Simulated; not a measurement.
# NdMn2Si2Zn4O4, r2SCAN: a self-consistent calculation at fixed positions

Program: an electronic-structure code (development build), plane waves with its own PAW datasets. The cell is a stack of two films. It was generated, and needn't be a real material.

## Input

Lengths are in Å, energies in eV and positions fractional. Keys for the starting density, mixing and convergence are left out.

```yaml
crystal:
  lattice:
    - [3.497815, 0.011233, 0.01509]
    - [0.982969, 5.177898, -0.044027]
    - [0.039997, -0.085482, 9.596532]
  atoms:
    - { symbol: Nd, position: [0.796607, 0.535206, 0.057511] }
    - { symbol: Mn, position: [0.951391, 0.213983, 0.401295] }
    - { symbol: Mn, position: [0.532335, 0.078558, 0.16827] }
    - { symbol: Si, position: [0.116361, 0.865248, 0.22327] }
    - { symbol: Si, position: [0.333309, 0.447048, 0.335068] }
    - { symbol: Zn, position: [0.131957, 0.419526, 0.570857] }
    - { symbol: Zn, position: [0.613831, 0.401407, 0.825391] }
    - { symbol: Zn, position: [0.624571, 0.911809, 0.655411] }
    - { symbol: Zn, position: [0.127053, 0.898801, 0.905484] }
    - { symbol: O, position: [0.134974, 0.783721, 0.578021] }
    - { symbol: O, position: [0.634665, 0.790242, 0.822989] }
    - { symbol: O, position: [0.62825, 0.296429, 0.653307] }
    - { symbol: O, position: [0.135223, 0.291444, 0.904991] }
kpoints:
  mp_grid: { grid: [5, 4, 2], shift: [0.5, 0.0, 0.5] }
magnetization:
  spin_polarized: false
scf:
  occupations: { method: fermi_dirac, width: 0.0586 }
  lower_state_search: standard
hamiltonian:
  pseudopotentials: { kind: paw }
  xc: r2scan
basis:
  ecutwfc: 500
```

## Result

- Free energy: -31999.7529 eV per cell, -2461.5195 eV per atom (its zero depends on the PAW datasets)
- Energy extrapolated to zero smearing: -31999.6434 eV per cell
- Valence electrons: 124
- k-points at the start of the run: 20
- Spin: not polarised

Electrons near each atom are the smooth valence density's integral over a sphere (radii in Å: Nd 1.40, Mn 1.40, Si 1.40, Zn 1.40, O 0.95). The spheres may overlap, only waves up to 11 Å⁻¹ are summed, and the values aren't ionic charges.

| Atom | Electrons |
|---|---|
| Nd 1 | 11.90 |
| Mn 2 | 14.92 |
| Mn 3 | 14.92 |
| Si 4 | 3.99 |
| Si 5 | 3.82 |
| Zn 6 | 12.14 |
| Zn 7 | 12.45 |
| Zn 8 | 12.24 |
| Zn 9 | 11.57 |
| O 10 | 5.68 |
| O 11 | 5.84 |
| O 12 | 5.82 |
| O 13 | 5.77 |

Long-wave Fourier components of the smooth valence density, as its integral over the cell times exp(-iG·r), in electrons:

| h k l | d, Å | Re | Im |
|---|---|---|---|
| 0 0 1 | 9.595 | 2.94 | 15.0 |
| 0 1 0 | 5.174 | 2.71 | -14.8 |
| 0 0 2 | 4.798 | 1.82 | -4.17 |
| 0 1 -1 | 4.589 | 12.3 | 17.3 |
| 0 1 1 | 4.520 | -9.78 | 2.39 |
| 0 1 -2 | 3.550 | -20.3 | 2.87 |
| 0 1 2 | 3.486 | -2.90 | -2.85 |
| 1 0 0 | 3.434 | 1.33 | 9.67 |
| 1 0 1 | 3.245 | -12.6 | -0.23 |
| 1 0 -1 | 3.221 | -9.00 | 10.1 |
| 0 0 3 | 3.198 | -9.19 | 11.8 |
| 1 1 0 | 3.150 | -4.57 | -4.44 |
| 1 1 -1 | 2.993 | 2.19 | -11.0 |
| 1 1 1 | 2.993 | -0.72 | -0.75 |

This state isn't known to be the ground state.
